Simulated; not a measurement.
# Bi2PbSe2S2, PBE: a self-consistent calculation at fixed positions

Program: an electronic-structure code (development build), plane waves with its own PAW datasets. The cell is a known structure type with other elements put in, then strained and with its atoms displaced. It was generated, and needn't be a real material.

## Input

Lengths are in Å, energies in eV and positions fractional. Keys for the starting density, mixing and convergence are left out.

```yaml
crystal:
  lattice:
    - [2.086375, 3.611376, 0.000833]
    - [-2.083707, 3.609836, 0.002298]
    - [-0.005511, -2.401367, 13.136572]
  atoms:
    - { symbol: Bi, position: [0.5557, 0.564405, 0.739718] }
    - { symbol: Bi, position: [0.443258, 0.459821, 0.267648] }
    - { symbol: Pb, position: [0.020923, 0.001329, 0.014601] }
    - { symbol: Se, position: [0.880501, 0.952379, 0.63766] }
    - { symbol: Se, position: [0.190347, 0.090674, 0.406438] }
    - { symbol: S, position: [0.348089, 0.289236, 0.873712] }
    - { symbol: S, position: [0.654434, 0.698344, 0.131532] }
kpoints:
  mp_grid: { grid: [5, 5, 2], shift: [0.0, 0.5, 0.5] }
magnetization:
  spin_polarized: false
scf:
  occupations: { method: gaussian, width: 0.0507 }
  lower_state_search: "off"
hamiltonian:
  pseudopotentials: { kind: paw }
  xc: pbe
basis:
  ecutwfc: 420
```

## Result

- Free energy: -49443.5093 eV per cell, -7063.3585 eV per atom (its zero depends on the PAW datasets)
- Energy extrapolated to zero smearing: -49443.5093 eV per cell
- Valence electrons: 88
- k-points at the start of the run: 25
- Spin: not polarised

Electrons near each atom are the smooth valence density's integral over a sphere (radii in Å: Bi 1.40, Pb 1.40, Se 1.40, S 1.32). The spheres may overlap, only waves up to 11 Å⁻¹ are summed, and the values aren't ionic charges.

| Atom | Electrons |
|---|---|
| Bi 1 | 12.78 |
| Bi 2 | 12.64 |
| Pb 3 | 11.91 |
| Se 4 | 15.10 |
| Se 5 | 14.81 |
| S 6 | 5.25 |
| S 7 | 5.34 |

Long-wave Fourier components of the smooth valence density, as its integral over the cell times exp(-iG·r), in electrons:

| h k l | d, Å | Re | Im |
|---|---|---|---|
| 0 0 1 | 13.138 | -4.40 | 1.95 |
| 0 0 2 | 6.569 | -10.5 | -1.84 |
| 0 0 3 | 4.379 | 22.6 | -8.86 |
| 1 0 0 | 3.597 | 0.66 | -4.08 |
| 0 1 0 | 3.595 | 11.1 | -1.75 |
| 1 1 -1 | 3.595 | 9.35 | -2.56 |
| 1 0 -1 | 3.553 | 12.9 | -0.53 |
| 1 1 0 | 3.552 | 22.2 | -3.70 |
| 0 1 -1 | 3.550 | 0.49 | -0.10 |
| 1 0 1 | 3.391 | -16.6 | 6.25 |
| 0 1 1 | 3.391 | -14.4 | 5.74 |
| 1 1 -2 | 3.389 | -20.3 | 2.87 |
| 0 0 4 | 3.284 | -1.48 | 7.74 |
| 1 0 -2 | 3.284 | 0.69 | 0.14 |

This state isn't known to be the ground state.
